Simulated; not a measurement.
# Ni16Zn16, PBE: a self-consistent calculation at fixed positions

Program: an electronic-structure code (development build), plane waves with its own PAW datasets. The cell is disordered. It was generated, and needn't be a real material.

## Input

Lengths are in Å, energies in eV and positions fractional. Keys for the starting density, mixing and convergence are left out.

```yaml
crystal:
  lattice:
    - [8.382705, -0.234466, 1.88406]
    - [0.8526, 7.654377, 0.210834]
    - [0.630117, 1.237517, 7.0608]
  atoms:
    - { symbol: Ni, position: [0.844127, 0.488306, 0.432433] }
    - { symbol: Ni, position: [0.777568, 0.388656, 0.102504] }
    - { symbol: Ni, position: [0.770851, 0.707537, 0.087043] }
    - { symbol: Ni, position: [0.783807, 0.781539, 0.740975] }
    - { symbol: Ni, position: [0.620018, 0.315164, 0.444361] }
    - { symbol: Ni, position: [0.454374, 0.541904, 0.309525] }
    - { symbol: Ni, position: [0.227888, 0.927305, 0.907543] }
    - { symbol: Ni, position: [0.952279, 0.973658, 0.820888] }
    - { symbol: Ni, position: [0.692416, 0.020805, 0.045918] }
    - { symbol: Ni, position: [0.508479, 0.273946, 0.056577] }
    - { symbol: Ni, position: [0.025592, 0.736685, 0.146652] }
    - { symbol: Ni, position: [0.035206, 0.173025, 0.99308] }
    - { symbol: Ni, position: [0.512149, 0.887548, 0.916167] }
    - { symbol: Ni, position: [0.231821, 0.490603, 0.617266] }
    - { symbol: Ni, position: [0.396364, 0.708411, 0.663198] }
    - { symbol: Ni, position: [0.201891, 0.933895, 0.575043] }
    - { symbol: Zn, position: [0.588354, 0.576566, 0.956598] }
    - { symbol: Zn, position: [0.053643, 0.491138, 0.969534] }
    - { symbol: Zn, position: [0.255672, 0.084046, 0.169132] }
    - { symbol: Zn, position: [0.137672, 0.493651, 0.337762] }
    - { symbol: Zn, position: [0.625678, 0.893809, 0.527078] }
    - { symbol: Zn, position: [0.455549, 0.936257, 0.318502] }
    - { symbol: Zn, position: [0.300679, 0.309916, 0.887984] }
    - { symbol: Zn, position: [0.017775, 0.240858, 0.318255] }
    - { symbol: Zn, position: [0.80425, 0.094149, 0.285454] }
    - { symbol: Zn, position: [0.899218, 0.455408, 0.748633] }
    - { symbol: Zn, position: [0.266934, 0.773386, 0.239092] }
    - { symbol: Zn, position: [0.282415, 0.235898, 0.443667] }
    - { symbol: Zn, position: [0.039038, 0.715804, 0.530945] }
    - { symbol: Zn, position: [0.433673, 0.109549, 0.670797] }
    - { symbol: Zn, position: [0.75334, 0.102092, 0.64713] }
    - { symbol: Zn, position: [0.301648, 0.579158, 0.007473] }
kpoints:
  mp_grid: { grid: [3, 3, 3], shift: [0.0, 0.5, 0.5] }
magnetization:
  spin_polarized: false
scf:
  occupations: { method: fermi_dirac }
  lower_state_search: "off"
hamiltonian:
  pseudopotentials: { kind: paw }
  xc: pbe
basis:
  ecutwfc: 420
```

## Result

- Free energy: -146531.4105 eV per cell, -4579.1066 eV per atom (its zero depends on the PAW datasets)
- Energy extrapolated to zero smearing: -146530.9667 eV per cell
- Valence electrons: 480
- k-points at the start of the run: 14
- Spin: not polarised

Electrons near each atom are the smooth valence density's integral over a sphere (radii in Å: Ni 1.38, Zn 1.40). The spheres may overlap, only waves up to 11 Å⁻¹ are summed, and the values aren't ionic charges.

| Atom | Electrons |
|---|---|
| Ni 1 | 17.44 |
| Ni 2 | 17.75 |
| Ni 3 | 17.53 |
| Ni 4 | 17.84 |
| Ni 5 | 17.64 |
| Ni 6 | 17.54 |
| Ni 7 | 17.79 |
| Ni 8 | 17.57 |
| Ni 9 | 17.69 |
| Ni 10 | 17.49 |
| Ni 11 | 17.65 |
| Ni 12 | 17.71 |
| Ni 13 | 17.63 |
| Ni 14 | 17.77 |
| Ni 15 | 17.50 |
| Ni 16 | 17.67 |
| Zn 17 | 11.65 |
| Zn 18 | 11.62 |
| Zn 19 | 11.73 |
| Zn 20 | 11.94 |
| Zn 21 | 11.64 |
| Zn 22 | 11.56 |
| Zn 23 | 11.71 |
| Zn 24 | 11.59 |
| Zn 25 | 11.63 |
| Zn 26 | 11.38 |
| Zn 27 | 11.84 |
| Zn 28 | 11.49 |
| Zn 29 | 11.59 |
| Zn 30 | 11.64 |
| Zn 31 | 11.45 |
| Zn 32 | 11.72 |

Long-wave Fourier components of the smooth valence density, as its integral over the cell times exp(-iG·r), in electrons:

| h k l | d, Å | Re | Im |
|---|---|---|---|
| 1 0 0 | 8.207 | -1.53 | -8.50 |
| 0 1 0 | 7.534 | 5.26 | 17.7 |
| 0 0 1 | 6.748 | 34.0 | -6.85 |
| 1 0 1 | 6.141 | 17.0 | 19.8 |
| 1 1 0 | 5.627 | -2.01 | 2.18 |
| 0 1 1 | 5.584 | -9.44 | 38.2 |
| 1 -1 0 | 5.476 | -22.2 | -0.48 |
| 1 1 1 | 5.290 | -9.89 | -27.6 |
| 0 1 -1 | 4.608 | 49.0 | -30.7 |
| 1 0 -1 | 4.608 | -2.83 | 16.6 |
| 1 -1 1 | 4.363 | 9.36 | 21.3 |
| 1 -1 -1 | 4.149 | 47.1 | -16.6 |
| 2 0 0 | 4.104 | -28.4 | 9.74 |
| 2 0 1 | 4.057 | -0.25 | -16.6 |

This state isn't known to be the ground state.
